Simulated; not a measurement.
# AuDy2Si4Al6, r2SCAN: a self-consistent calculation at fixed positions

Program: an electronic-structure code (development build), plane waves with its own PAW datasets. The cell matches entry 4312600 of the Crystallography Open Database, at 0.980 times its volume per atom.

## Input

Lengths are in Å, energies in eV and positions fractional. Keys for the starting density, mixing and convergence are left out.

```yaml
crystal:
  lattice:
    - [2.08083025, 1.20137021, 16.6488966]
    - [-2.08083025, 1.20137021, 16.6488966]
    - [0.0, -2.40274042, 16.6488966]
  atoms:
    - { symbol: Au, position: [0.0, 0.0, 0.0] }
    - { symbol: Dy, position: [0.43427, 0.43437, 0.43427] }
    - { symbol: Dy, position: [0.56573, 0.56563, 0.56573] }
    - { symbol: Si, position: [0.135, 0.135, 0.135] }
    - { symbol: Si, position: [0.865, 0.865, 0.865] }
    - { symbol: Si, position: [0.73423, 0.73413, 0.73423] }
    - { symbol: Si, position: [0.26577, 0.26587, 0.26577] }
    - { symbol: Al, position: [0.68283, 0.68273, 0.68283] }
    - { symbol: Al, position: [0.31717, 0.31727, 0.31717] }
    - { symbol: Al, position: [0.0517, 0.0517, 0.0517] }
    - { symbol: Al, position: [0.9483, 0.9483, 0.9483] }
    - { symbol: Al, position: [0.81459, 0.81449, 0.81459] }
    - { symbol: Al, position: [0.18541, 0.18551, 0.18541] }
kpoints:
  mp_grid: { grid: [5, 5, 5], shift: [0.5, 0.5, 0.5] }
magnetization:
  spin_polarized: false
scf:
  occupations: { method: fermi_dirac }
  lower_state_search: standard
hamiltonian:
  pseudopotentials: { kind: paw }
  xc: r2scan
basis:
  ecutwfc: 500
```

## Result

- Free energy: -40194.9752 eV per cell, -3091.9212 eV per atom (its zero depends on the PAW datasets)
- Energy extrapolated to zero smearing: -40194.6379 eV per cell
- Valence electrons: 93
- k-points at the start of the run: 39
- Spin: not polarised

Electrons near each atom are the smooth valence density's integral over a sphere (radii in Å: Au 1.40, Dy 1.40, Si 1.40, Al 1.40). The spheres may overlap, only waves up to 11 Å⁻¹ are summed, and the values aren't ionic charges.

| Atom | Electrons |
|---|---|
| Au 1 | 18.37 |
| Dy 2 | 17.89 |
| Dy 3 | 17.89 |
| Si 4 | 3.59 |
| Si 5 | 3.59 |
| Si 6 | 3.54 |
| Si 7 | 3.54 |
| Al 8 | 2.33 |
| Al 9 | 2.33 |
| Al 10 | 2.17 |
| Al 11 | 2.17 |
| Al 12 | 2.22 |
| Al 13 | 2.22 |

Long-wave Fourier components of the smooth valence density, as its integral over the cell times exp(-iG·r), in electrons:

| h k l | d, Å | Re | Im |
|---|---|---|---|
| 1 1 1 | 16.649 | 5.05 | 0.00 |
| 2 2 2 | 8.324 | -8.69 | 0.00 |
| 3 3 3 | 5.550 | 38.6 | 0.00 |
| 4 4 4 | 4.162 | 19.8 | 0.00 |
| 0 0 1 | 3.595 | -8.81 | 0.00 |
| 1 0 0 | 3.595 | -8.81 | 0.00 |
| 0 1 0 | 3.595 | -8.82 | 0.00 |
| 1 1 0 | 3.567 | 27.7 | 0.00 |
| 0 1 1 | 3.567 | 27.7 | 0.00 |
| 1 0 1 | 3.567 | 27.7 | 0.00 |
| 1 1 2 | 3.463 | 10.9 | 0.00 |
| 2 1 1 | 3.463 | 10.9 | 0.00 |
| 1 2 1 | 3.463 | 10.9 | 0.00 |
| 2 2 1 | 3.390 | 22.9 | 0.00 |

This state isn't known to be the ground state.
